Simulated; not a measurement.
# O4H2Cl5, a composed functional: a self-consistent calculation at fixed positions

Program: an electronic-structure code (development build), plane waves with its own PAW datasets. The cell is a known structure type with other elements put in, then strained and with its atoms displaced. It was generated, and needn't be a real material.

## Input

Lengths are in Å, energies in eV and positions fractional. Keys for the starting density, mixing and convergence are left out.

```yaml
crystal:
  lattice:
    - [5.508273, 0.007068, -0.070582]
    - [-0.492681, 5.92624, 0.077776]
    - [-1.416957, 2.573602, 7.419175]
  atoms:
    - { symbol: O, position: [0.137705, 0.453016, 0.529523] }
    - { symbol: H, position: [0.343331, 0.53659, 0.441137] }
    - { symbol: Cl, position: [0.596408, 0.70428, 0.595394] }
    - { symbol: Cl, position: [0.959322, 0.036343, 0.270841] }
    - { symbol: Cl, position: [0.144468, 0.867485, 0.808454] }
    - { symbol: O, position: [0.501747, 0.291369, 0.438521] }
    - { symbol: Cl, position: [0.775703, 0.662431, 0.071499] }
    - { symbol: O, position: [0.856249, 0.209159, 0.849558] }
    - { symbol: O, position: [0.3091, 0.743944, 0.211064] }
    - { symbol: H, position: [0.000338, 0.001474, 0.987028] }
    - { symbol: Cl, position: [0.325972, 0.232066, 0.004899] }
kpoints:
  mp_grid: { grid: [4, 3, 3], shift: [0.0, 0.5, 0.0] }
magnetization:
  spin_polarized: false
scf:
  occupations: { method: fermi_dirac }
  lower_state_search: "off"
hamiltonian:
  pseudopotentials: { kind: paw }
  xc: { exchange: b88, correlation: pbe }
basis:
  ecutwfc: 420
```

## Result

- Free energy: -7696.1781 eV per cell, -699.6526 eV per atom (its zero depends on the PAW datasets)
- Energy extrapolated to zero smearing: -7695.6729 eV per cell
- Valence electrons: 61
- k-points at the start of the run: 19
- Spin: not polarised

Electrons near each atom are the smooth valence density's integral over a sphere (radii in Å: O 0.95, H 0.66, Cl 1.28). The spheres may overlap, only waves up to 11 Å⁻¹ are summed, and the values aren't ionic charges.

| Atom | Electrons |
|---|---|
| O 1 | 5.16 |
| H 2 | 0.46 |
| Cl 3 | 5.83 |
| Cl 4 | 5.82 |
| Cl 5 | 5.84 |
| O 6 | 5.08 |
| Cl 7 | 5.83 |
| O 8 | 5.15 |
| O 9 | 5.09 |
| H 10 | 0.42 |
| Cl 11 | 5.81 |

Long-wave Fourier components of the smooth valence density, as its integral over the cell times exp(-iG·r), in electrons:

| h k l | d, Å | Re | Im |
|---|---|---|---|
| 0 0 1 | 7.369 | 1.90 | -1.97 |
| 0 1 0 | 5.574 | -0.06 | 0.98 |
| 0 1 1 | 5.420 | 10.2 | 0.17 |
| 1 0 0 | 5.409 | 2.42 | -4.70 |
| 1 0 -1 | 4.769 | 8.40 | -0.97 |
| 1 -1 -1 | 4.136 | 1.97 | -4.18 |
| 1 0 1 | 4.041 | 3.71 | 4.37 |
| 1 -1 0 | 3.916 | 6.55 | 1.25 |
| 0 1 -1 | 3.859 | 5.41 | 1.02 |
| 1 1 0 | 3.849 | 6.47 | -0.43 |
| 0 1 2 | 3.708 | 1.03 | -1.43 |
| 0 0 2 | 3.684 | 4.32 | 0.74 |
| 1 1 1 | 3.581 | 4.61 | -6.56 |
| 1 -1 -2 | 3.361 | 3.64 | 0.52 |

This state isn't known to be the ground state.
